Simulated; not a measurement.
# F5Be2Na, r2SCAN: a self-consistent calculation at fixed positions

Program: an electronic-structure code (development build), plane waves with its own PAW datasets. The cell is a known structure type with other elements put in, at an estimated volume, with no exact symmetry. It was generated, and needn't be a real material.

## Input

Lengths are in Å, energies in eV and positions fractional. Keys for the starting density, mixing and convergence are left out.

```yaml
crystal:
  lattice:
    - [3.688208, 2.177619, 0.0]
    - [3.722419, -2.177619, 0.0]
    - [0.099189, -0.031955, -5.682381]
  atoms:
    - { symbol: F, position: [0.323, 0.315, 0.2] }
    - { symbol: F, position: [0.584, 0.916, 0.475] }
    - { symbol: Be, position: [0.695, 0.605, 0.587] }
    - { symbol: F, position: [0.661, 0.673, 0.825] }
    - { symbol: F, position: [0.034, 0.366, 0.533] }
    - { symbol: Be, position: [0.36, 0.26, 0.437] }
    - { symbol: F, position: [0.47, 0.48, 0.53] }
    - { symbol: Na, position: [0.0, 0.0, 0.0] }
kpoints:
  mp_grid: { grid: [5, 5, 3], shift: [0.5, 0.0, 0.5] }
magnetization:
  spin_polarized: false
scf:
  occupations: { method: fermi_dirac }
  lower_state_search: "off"
hamiltonian:
  pseudopotentials: { kind: paw }
  xc: r2scan
basis:
  ecutwfc: 500
```

## Result

- Free energy: -5731.8054 eV per cell, -716.4757 eV per atom (its zero depends on the PAW datasets)
- Energy extrapolated to zero smearing: -5731.8054 eV per cell
- Valence electrons: 48
- k-points at the start of the run: 38
- Spin: not polarised

Electrons near each atom are the smooth valence density's integral over a sphere (radii in Å: F 0.96, Be 1.31, Na 1.40). The spheres may overlap, only waves up to 11 Å⁻¹ are summed, and the values aren't ionic charges.

| Atom | Electrons |
|---|---|
| F 1 | 6.88 |
| F 2 | 7.05 |
| Be 3 | 11.08 |
| F 4 | 6.87 |
| F 5 | 7.04 |
| Be 6 | 11.16 |
| F 7 | 7.03 |
| Na 8 | 8.08 |

Long-wave Fourier components of the smooth valence density, as its integral over the cell times exp(-iG·r), in electrons:

| h k l | d, Å | Re | Im |
|---|---|---|---|
| 0 0 1 | 5.682 | -8.70 | 1.33 |
| 0 1 0 | 3.767 | -3.69 | -2.74 |
| 1 0 0 | 3.742 | -4.90 | 0.46 |
| 1 1 0 | 3.705 | -5.94 | -2.51 |
| 0 1 1 | 3.160 | 1.19 | -0.11 |
| 1 0 1 | 3.131 | 1.23 | 0.57 |
| 1 1 1 | 3.128 | 18.9 | 2.72 |
| 0 1 -1 | 3.120 | 18.0 | 5.93 |
| 1 0 -1 | 3.119 | 18.7 | -0.65 |
| 1 1 -1 | 3.079 | 0.29 | -1.23 |
| 0 0 2 | 2.841 | 14.6 | -1.38 |
| 0 1 2 | 2.284 | -2.57 | 3.09 |
| 1 1 2 | 2.274 | 10.1 | -3.37 |
| 1 0 2 | 2.267 | -1.73 | -0.64 |

This state isn't known to be the ground state.
